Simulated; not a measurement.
# Ag2AsKO4, PBE: a self-consistent calculation at fixed positions

Program: an electronic-structure code (development build), plane waves with its own PAW datasets. The cell is a slab in vacuum. It was generated, and needn't be a real material.

## Input

Lengths are in Å, energies in eV and positions fractional. Keys for the starting density, mixing and convergence are left out.

```yaml
crystal:
  lattice:
    - [5.517704, 0.0, 0.0]
    - [-0.901248, -5.445718, 0.0]
    - [0.0, 0.0, 12.700814]
  atoms:
    - { symbol: Ag, position: [0.697275, 0.208191, 0.028672] }
    - { symbol: Ag, position: [0.218898, 0.693183, 0.025588] }
    - { symbol: As, position: [0.721987, 0.698863, 0.196841] }
    - { symbol: K, position: [0.18928, 0.183946, 0.195407] }
    - { symbol: O, position: [0.40512, 0.734538, 0.200713] }
    - { symbol: O, position: [0.828195, 0.845959, 0.306049] }
    - { symbol: O, position: [0.755727, 0.404615, 0.190386] }
    - { symbol: O, position: [0.850757, 0.824385, 0.075146] }
kpoints:
  mp_grid: { grid: [4, 4, 1], shift: [0.5, 0.5, 0.0] }
magnetization:
  spin_polarized: false
scf:
  occupations: { method: fermi_dirac }
  lower_state_search: "off"
hamiltonian:
  pseudopotentials: { kind: paw }
  xc: pbe
basis:
  ecutwfc: 420
```

## Result

- Free energy: -23839.7659 eV per cell, -2979.9707 eV per atom (its zero depends on the PAW datasets)
- Energy extrapolated to zero smearing: -23839.7295 eV per cell
- Valence electrons: 86
- k-points at the start of the run: 8
- Spin: not polarised

Electrons near each atom are the smooth valence density's integral over a sphere (radii in Å: Ag 1.40, As 1.40, K 1.40, O 0.95). The spheres may overlap, only waves up to 11 Å⁻¹ are summed, and the values aren't ionic charges.

| Atom | Electrons |
|---|---|
| Ag 1 | 17.78 |
| Ag 2 | 17.78 |
| As 3 | 16.38 |
| K 4 | 7.82 |
| O 5 | 5.58 |
| O 6 | 5.67 |
| O 7 | 5.72 |
| O 8 | 5.62 |

Long-wave Fourier components of the smooth valence density, as its integral over the cell times exp(-iG·r), in electrons:

| h k l | d, Å | Re | Im |
|---|---|---|---|
| 0 0 1 | 12.701 | 51.0 | -47.7 |
| 0 0 2 | 6.350 | 6.09 | -32.6 |
| 0 1 0 | 5.446 | -2.00 | 17.2 |
| 1 0 0 | 5.444 | -0.15 | 17.3 |
| 0 1 1 | 5.005 | 11.1 | 6.51 |
| 0 1 -1 | 5.005 | -16.1 | 2.82 |
| 1 0 1 | 5.003 | 13.2 | 4.83 |
| 1 0 -1 | 5.003 | -15.7 | 4.29 |
| 0 0 3 | 4.234 | 7.69 | -2.61 |
| 1 -1 0 | 4.209 | -7.48 | -0.36 |
| 0 1 2 | 4.134 | 6.54 | -2.65 |
| 0 1 -2 | 4.134 | -2.13 | -11.1 |
| 1 0 2 | 4.133 | 7.10 | -5.39 |
| 1 0 -2 | 4.133 | -4.58 | -9.54 |

This state isn't known to be the ground state.
